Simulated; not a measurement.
# MoMnY2O6, r2SCAN: a self-consistent calculation at fixed positions

Program: an electronic-structure code (development build), plane waves with its own PAW datasets. The cell is a known structure type with other elements put in, at an estimated volume. It was generated, and needn't be a real material.

## Input

Lengths are in Å, energies in eV and positions fractional. Keys for the starting density, mixing and convergence are left out.

```yaml
crystal:
  lattice:
    - [0.0, 3.90716134, 3.90716134]
    - [3.90716134, 0.0, 3.90716134]
    - [3.90716134, 3.90716134, 0.0]
  atoms:
    - { symbol: Mo, position: [0.0, 0.0, 0.0] }
    - { symbol: Mn, position: [0.5, 0.5, 0.5] }
    - { symbol: "Y", position: [0.25, 0.25, 0.25] }
    - { symbol: "Y", position: [0.75, 0.75, 0.75] }
    - { symbol: O, position: [0.75, 0.25, 0.25] }
    - { symbol: O, position: [0.25, 0.75, 0.25] }
    - { symbol: O, position: [0.25, 0.75, 0.75] }
    - { symbol: O, position: [0.75, 0.25, 0.75] }
    - { symbol: O, position: [0.25, 0.25, 0.75] }
    - { symbol: O, position: [0.75, 0.75, 0.25] }
kpoints:
  mp_grid: { grid: [4, 4, 4], shift: [0.0, 0.0, 0.0] }
magnetization:
  spin_polarized: false
scf:
  occupations: { method: fermi_dirac }
  lower_state_search: "off"
hamiltonian:
  pseudopotentials: { kind: paw }
  xc: r2scan
basis:
  ecutwfc: 500
```

## Result

- Free energy: -20010.6964 eV per cell, -2001.0696 eV per atom (its zero depends on the PAW datasets)
- Energy extrapolated to zero smearing: -20010.5967 eV per cell
- Valence electrons: 87
- k-points at the start of the run: 8
- Spin: not polarised

Electrons near each atom are the smooth valence density's integral over a sphere (radii in Å: Mo 1.40, Mn 1.40, Y 1.40, O 0.95). The spheres may overlap, only waves up to 11 Å⁻¹ are summed, and the values aren't ionic charges.

| Atom | Electrons |
|---|---|
| Mo 1 | 13.71 |
| Mn 2 | 15.62 |
| Y 3 | 8.56 |
| Y 4 | 8.56 |
| O 5 | 5.77 |
| O 6 | 5.77 |
| O 7 | 5.77 |
| O 8 | 5.77 |
| O 9 | 5.77 |
| O 10 | 5.77 |

Long-wave Fourier components of the smooth valence density, as its integral over the cell times exp(-iG·r), in electrons:

| h k l | d, Å | Re | Im |
|---|---|---|---|
| 0 0 1 | 4.512 | -2.15 | 0.00 |
| 0 1 0 | 4.512 | -2.15 | 0.00 |
| 1 0 0 | 4.512 | -2.15 | 0.00 |
| 1 1 1 | 4.512 | -2.15 | 0.00 |
| 0 1 1 | 3.907 | 18.4 | 0.00 |
| 1 0 1 | 3.907 | 18.4 | 0.00 |
| 1 1 0 | 3.907 | 18.4 | 0.00 |
| 0 1 -1 | 2.763 | 17.7 | 0.00 |
| 1 0 -1 | 2.763 | 17.7 | 0.00 |
| 1 1 2 | 2.763 | 17.7 | 0.00 |
| 1 2 1 | 2.763 | 17.7 | 0.00 |
| 1 -1 0 | 2.763 | 17.7 | 0.00 |
| 2 1 1 | 2.763 | 17.7 | 0.00 |
| 0 1 2 | 2.356 | -3.07 | 0.00 |

This state isn't known to be the ground state.
